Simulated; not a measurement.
# TiSe2Li, r2SCAN with spin-orbit coupling: a self-consistent calculation at fixed positions

Program: an electronic-structure code (development build), plane waves with its own PAW datasets. The cell is a known structure type with other elements put in, at an estimated volume. It was generated, and needn't be a real material.

## Input

Lengths are in Å, energies in eV and positions fractional. Keys for the starting density, mixing and convergence are left out.

```yaml
crystal:
  lattice:
    - [3.539147, 0.0, 0.0]
    - [-1.769574, 3.064993, 0.0]
    - [0.0, 0.0, 5.91838]
  atoms:
    - { symbol: Ti, position: [0.0, 0.0, 0.0] }
    - { symbol: Se, position: [0.3333, 0.6667, 0.25] }
    - { symbol: Se, position: [0.6667, 0.3333, 0.75] }
    - { symbol: Li, position: [0.0, 0.0, 0.5] }
kpoints:
  mp_grid: { grid: [6, 6, 3], shift: [0.0, 0.0, 0.5] }
magnetization:
  noncollinear: true
  spin_orbit: true
scf:
  occupations: { method: fermi_dirac }
hamiltonian:
  pseudopotentials: { kind: paw_fr }
  xc: r2scan
basis:
  ecutwfc: 500
```

## Result

- Free energy: -13663.7448 eV per cell, -3415.9362 eV per atom (its zero depends on the PAW datasets)
- Energy extrapolated to zero smearing: -13663.7057 eV per cell
- Valence electrons: 47
- k-points at the start of the run: 34
- Spin: spinor wavefunctions, with every site's spin moment under 0.01 μB

Electrons near each atom are the smooth valence density's integral over a sphere (radii in Å: Ti 1.40, Se 1.40, Li 1.40). The spheres may overlap, only waves up to 11 Å⁻¹ are summed, and the values aren't ionic charges.

| Atom | Electrons |
|---|---|
| Ti 1 | 11.10 |
| Se 2 | 15.34 |
| Se 3 | 15.34 |
| Li 4 | 3.15 |

Long-wave Fourier components of the smooth valence density, as the integral over the cell of the density times exp(-iG·r), in electrons:

| h k l | d, Å | Re | Im |
|---|---|---|---|
| 0 0 1 | 5.918 | 7.73 | 0.00 |
| 1 0 0 | 3.065 | -1.80 | 0.00 |
| 0 1 0 | 3.065 | -1.80 | 0.00 |
| 1 -1 0 | 3.065 | -1.81 | 0.00 |
| 0 0 2 | 2.959 | -12.7 | 0.00 |
| 1 0 1 | 2.722 | -12.8 | 0.00 |
| 1 0 -1 | 2.722 | 22.7 | 0.00 |
| 0 1 1 | 2.722 | 22.7 | 0.00 |
| 0 1 -1 | 2.722 | -12.8 | 0.00 |
| 1 -1 1 | 2.722 | 22.7 | 0.00 |
| 1 -1 -1 | 2.722 | -12.8 | 0.00 |
| 0 1 2 | 2.129 | 15.0 | 0.00 |
| 0 1 -2 | 2.129 | 14.9 | 0.00 |
| 1 0 2 | 2.129 | 14.9 | 0.00 |

A later search on this cell and these settings reached a state 5.1 meV per atom lower, so the state above isn't the ground state.
